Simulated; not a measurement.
# Sr2V2O4, r2SCAN: a self-consistent calculation at fixed positions

Program: an electronic-structure code (development build), plane waves with its own PAW datasets. The cell is a known structure type with other elements put in, at an estimated volume. It was generated, and needn't be a real material.

## Input

Lengths are in Å, energies in eV and positions fractional. Keys for the starting density, mixing and convergence are left out.

```yaml
crystal:
  lattice:
    - [4.015819, 0.0, 0.0]
    - [0.0, 8.031638, 0.0]
    - [0.0, 0.0, 3.496358]
  atoms:
    - { symbol: Sr, position: [0.5, 0.25, 0.5] }
    - { symbol: Sr, position: [0.5, 0.75, 0.5] }
    - { symbol: V, position: [0.0, 0.0, 0.0], spin: 2.0 }
    - { symbol: V, position: [0.0, 0.5, 0.0], spin: 2.0 }
    - { symbol: O, position: [0.5, 0.0, 0.0] }
    - { symbol: O, position: [0.5, 0.5, 0.0] }
    - { symbol: O, position: [0.0, 0.25, 0.0] }
    - { symbol: O, position: [0.0, 0.75, 0.0] }
kpoints:
  mp_grid: { grid: [5, 3, 5], shift: [0.5, 0.5, 0.0] }
magnetization:
  spin_polarized: true
scf:
  occupations: { method: methfessel_paxton, width: 0.1587 }
hamiltonian:
  pseudopotentials: { kind: paw }
  xc: r2scan
basis:
  ecutwfc: 500
```

## Result

- Free energy: -15228.8687 eV per cell, -1903.6086 eV per atom (its zero depends on the PAW datasets)
- Energy extrapolated to zero smearing: -15228.8694 eV per cell
- Valence electrons: 70
- k-points at the start of the run: 18
- Spin: collinear
- Total spin moment of the cell: about 3.6 μB

Electrons near each atom are the smooth valence density's integral over a sphere (radii in Å: Sr 1.40, V 1.40, O 0.95). The spheres may overlap, only waves up to 11 Å⁻¹ are summed, and the values aren't ionic charges. The spin moments are the program's own, from other spheres that don't overlap.

| Atom | Electrons | Spin moment, μB |
|---|---|---|
| Sr 1 | 8.11 | 0.01 |
| Sr 2 | 8.11 | 0.01 |
| V 3 | 12.48 | 1.33 |
| V 4 | 12.48 | 1.33 |
| O 5 | 5.73 | -0.03 |
| O 6 | 5.73 | -0.03 |
| O 7 | 5.73 | -0.04 |
| O 8 | 5.73 | -0.04 |

Long-wave Fourier components of the smooth valence density, as its integral over the cell times exp(-iG·r), in electrons:

| h k l | d, Å | Re | Im |
|---|---|---|---|
| 0 2 0 | 4.016 | 7.36 | 0.00 |
| 1 0 0 | 4.016 | 7.33 | 0.00 |
| 0 0 1 | 3.496 | 26.8 | 0.00 |
| 1 2 0 | 2.840 | 7.24 | 0.00 |
| 1 -2 0 | 2.840 | 7.24 | 0.00 |
| 0 2 1 | 2.637 | 22.7 | 0.00 |
| 0 2 -1 | 2.637 | 22.7 | 0.00 |
| 1 0 1 | 2.637 | 22.7 | 0.00 |
| 1 0 -1 | 2.637 | 22.7 | 0.00 |
| 1 2 1 | 2.204 | -6.87 | 0.00 |
| 1 2 -1 | 2.204 | -6.87 | 0.00 |
| 1 -2 1 | 2.204 | -6.87 | 0.00 |
| 1 -2 -1 | 2.204 | -6.87 | 0.00 |
| 0 4 0 | 2.008 | 28.6 | 0.00 |

This state isn't known to be the ground state.
